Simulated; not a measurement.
# Al4Hf6Ga6, PBE: a self-consistent calculation at fixed positions

Program: an electronic-structure code (development build), plane waves with its own PAW datasets. The cell is a known structure type with other elements put in, then strained and with its atoms displaced. It was generated, and needn't be a real material.

## Input

Lengths are in Å, energies in eV and positions fractional. Keys for the starting density, mixing and convergence are left out.

```yaml
crystal:
  lattice:
    - [3.602896, 6.49034, 0.064017]
    - [-3.851355, 6.633788, 0.151826]
    - [-0.060705, 0.086151, 5.391743]
  atoms:
    - { symbol: Al, position: [0.31119, 0.358029, 0.993814] }
    - { symbol: Al, position: [0.669953, 0.674394, 0.510384] }
    - { symbol: Al, position: [0.663736, 0.641029, 0.016029] }
    - { symbol: Al, position: [0.346407, 0.327084, 0.512811] }
    - { symbol: Hf, position: [0.240272, 0.760301, 0.276917] }
    - { symbol: Hf, position: [0.224187, 0.989846, 0.74362] }
    - { symbol: Hf, position: [0.982529, 0.248256, 0.253313] }
    - { symbol: Hf, position: [0.769254, 0.254299, 0.766699] }
    - { symbol: Hf, position: [0.74565, 0.004816, 0.26433] }
    - { symbol: Hf, position: [0.018897, 0.743228, 0.751032] }
    - { symbol: Ga, position: [0.623094, 0.388743, 0.274515] }
    - { symbol: Ga, position: [0.616336, 0.996708, 0.742408] }
    - { symbol: Ga, position: [0.983635, 0.629747, 0.251953] }
    - { symbol: Ga, position: [0.399907, 0.604236, 0.767009] }
    - { symbol: Ga, position: [0.386689, 0.988566, 0.249578] }
    - { symbol: Ga, position: [0.005754, 0.391301, 0.737962] }
kpoints:
  mp_grid: { grid: [3, 3, 4], shift: [0.0, 0.5, 0.5] }
magnetization:
  spin_polarized: false
scf:
  occupations: { method: fermi_dirac, width: 0.05 }
  lower_state_search: "off"
hamiltonian:
  pseudopotentials: { kind: paw }
  xc: pbe
basis:
  ecutwfc: 420
```

## Result

- Free energy: -119177.2300 eV per cell, -7448.5769 eV per atom (its zero depends on the PAW datasets)
- Energy extrapolated to zero smearing: -119177.1958 eV per cell
- Valence electrons: 246
- k-points at the start of the run: 18
- Spin: not polarised

Electrons near each atom are the smooth valence density's integral over a sphere (radii in Å: Al 1.40, Hf 1.40, Ga 1.40). The spheres may overlap, only waves up to 11 Å⁻¹ are summed, and the values aren't ionic charges.

| Atom | Electrons |
|---|---|
| Al 1 | 2.26 |
| Al 2 | 2.37 |
| Al 3 | 2.35 |
| Al 4 | 2.27 |
| Hf 5 | 24.18 |
| Hf 6 | 24.16 |
| Hf 7 | 24.23 |
| Hf 8 | 24.21 |
| Hf 9 | 24.16 |
| Hf 10 | 24.22 |
| Ga 11 | 12.79 |
| Ga 12 | 12.44 |
| Ga 13 | 12.60 |
| Ga 14 | 12.72 |
| Ga 15 | 12.54 |
| Ga 16 | 12.63 |

Long-wave Fourier components of the smooth valence density, as its integral over the cell times exp(-iG·r), in electrons:

| h k l | d, Å | Re | Im |
|---|---|---|---|
| 0 1 0 | 6.584 | 30.5 | 2.59 |
| 1 1 0 | 6.556 | 40.8 | -4.12 |
| 1 0 0 | 6.375 | 37.8 | 2.20 |
| 0 0 1 | 5.389 | -6.75 | 0.48 |
| 0 1 1 | 4.245 | -3.38 | -7.30 |
| 1 1 1 | 4.229 | 0.03 | 1.89 |
| 1 0 -1 | 4.122 | -6.58 | -1.99 |
| 1 0 1 | 4.108 | 5.67 | 6.42 |
| 1 1 -1 | 4.099 | -1.42 | -3.51 |
| 0 1 -1 | 4.099 | -2.39 | 1.30 |
| 1 2 0 | 3.833 | -59.3 | -1.89 |
| 1 -1 0 | 3.724 | -64.9 | -1.23 |
| 2 1 0 | 3.709 | -48.6 | -6.47 |
| 0 2 0 | 3.292 | -13.5 | 4.45 |

This state isn't known to be the ground state.
